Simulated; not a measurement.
# C2SOH4, revPBE0: a self-consistent calculation at fixed positions

Program: an electronic-structure code (development build), plane waves with its own PAW datasets. The system is an isolated atom, molecule or cluster in a periodic box.

## Input

Lengths are in Å, energies in eV and positions fractional. Keys for the starting density, mixing and convergence are left out.

```yaml
crystal:
  lattice:
    - [12.345658, 0.0, 0.0]
    - [0.0, 11.855437, 0.0]
    - [0.0, 0.0, 10.229256]
  atoms:
    - { symbol: C, position: [0.403489072, 0.429551057, 0.568782195], spin: 1.0 }
    - { symbol: S, position: [0.430360036, 0.468287707, 0.408495397] }
    - { symbol: O, position: [0.557800314, 0.484836573, 0.416349617] }
    - { symbol: C, position: [0.589107531, 0.590842331, 0.458294614], spin: 1.0 }
    - { symbol: H, position: [0.329381503, 0.439816712, 0.604714483] }
    - { symbol: H, position: [0.414098569, 0.33994806, 0.585295578] }
    - { symbol: H, position: [0.670618497, 0.609772086, 0.463553522] }
    - { symbol: H, position: [0.55005067, 0.66005194, 0.395285517] }
kpoints:
  mp_grid: { grid: [1, 1, 1], shift: [0, 0, 0] }
magnetization:
  spin_polarized: true
scf:
  occupations: { method: gaussian, width: 0.0346 }
hamiltonian:
  pseudopotentials: { kind: paw }
  xc: revpbe0
basis:
  ecutwfc: 420
```

## Result

- Free energy: -2035.0507 eV per cell, -254.3813 eV per atom (its zero depends on the PAW datasets)
- Valence electrons: 24
- k-points at the start of the run: 1
- Spin: collinear
- Total spin moment of the cell: about 2.0 μB

Electrons near each atom are the smooth valence density's integral over a sphere (radii in Å: C 1.06, S 1.32, O 0.95, H 0.66). The spheres may overlap, only waves up to 11 Å⁻¹ are summed, and the values aren't ionic charges. The spin moments are the program's own, from other spheres that don't overlap.

| Atom | Electrons | Spin moment, μB |
|---|---|---|
| C 1 | 4.33 | 0.12 |
| S 2 | 6.24 | 0.05 |
| O 3 | 6.02 | 0.09 |
| C 4 | 4.48 | 0.15 |
| H 5 | 1.01 | 0.00 |
| H 6 | 0.88 | 0.01 |
| H 7 | 0.95 | 0.00 |
| H 8 | 0.82 | 0.00 |

Long-wave Fourier components of the smooth valence density, as its integral over the cell times exp(-iG·r), in electrons:

| h k l | d, Å | Re | Im |
|---|---|---|---|
| 1 0 0 | 12.346 | -19.9 | -0.66 |
| 0 1 0 | 11.855 | -20.8 | -1.01 |
| 0 0 1 | 10.229 | -20.1 | -5.08 |
| 1 1 0 | 8.551 | 13.7 | 1.57 |
| 1 -1 0 | 8.551 | 20.9 | -0.24 |
| 1 0 1 | 7.877 | 18.8 | 4.94 |
| 1 0 -1 | 7.877 | 14.4 | -4.59 |
| 0 1 1 | 7.745 | 18.9 | 5.36 |
| 0 1 -1 | 7.745 | 16.0 | -4.13 |
| 1 1 1 | 6.561 | -14.2 | -5.37 |
| 1 1 -1 | 6.561 | -8.43 | 3.71 |
| 1 -1 1 | 6.561 | -18.3 | -3.99 |
| 1 -1 -1 | 6.561 | -16.8 | 4.70 |
| 2 0 0 | 6.173 | 10.3 | 0.47 |

This state isn't known to be the ground state.
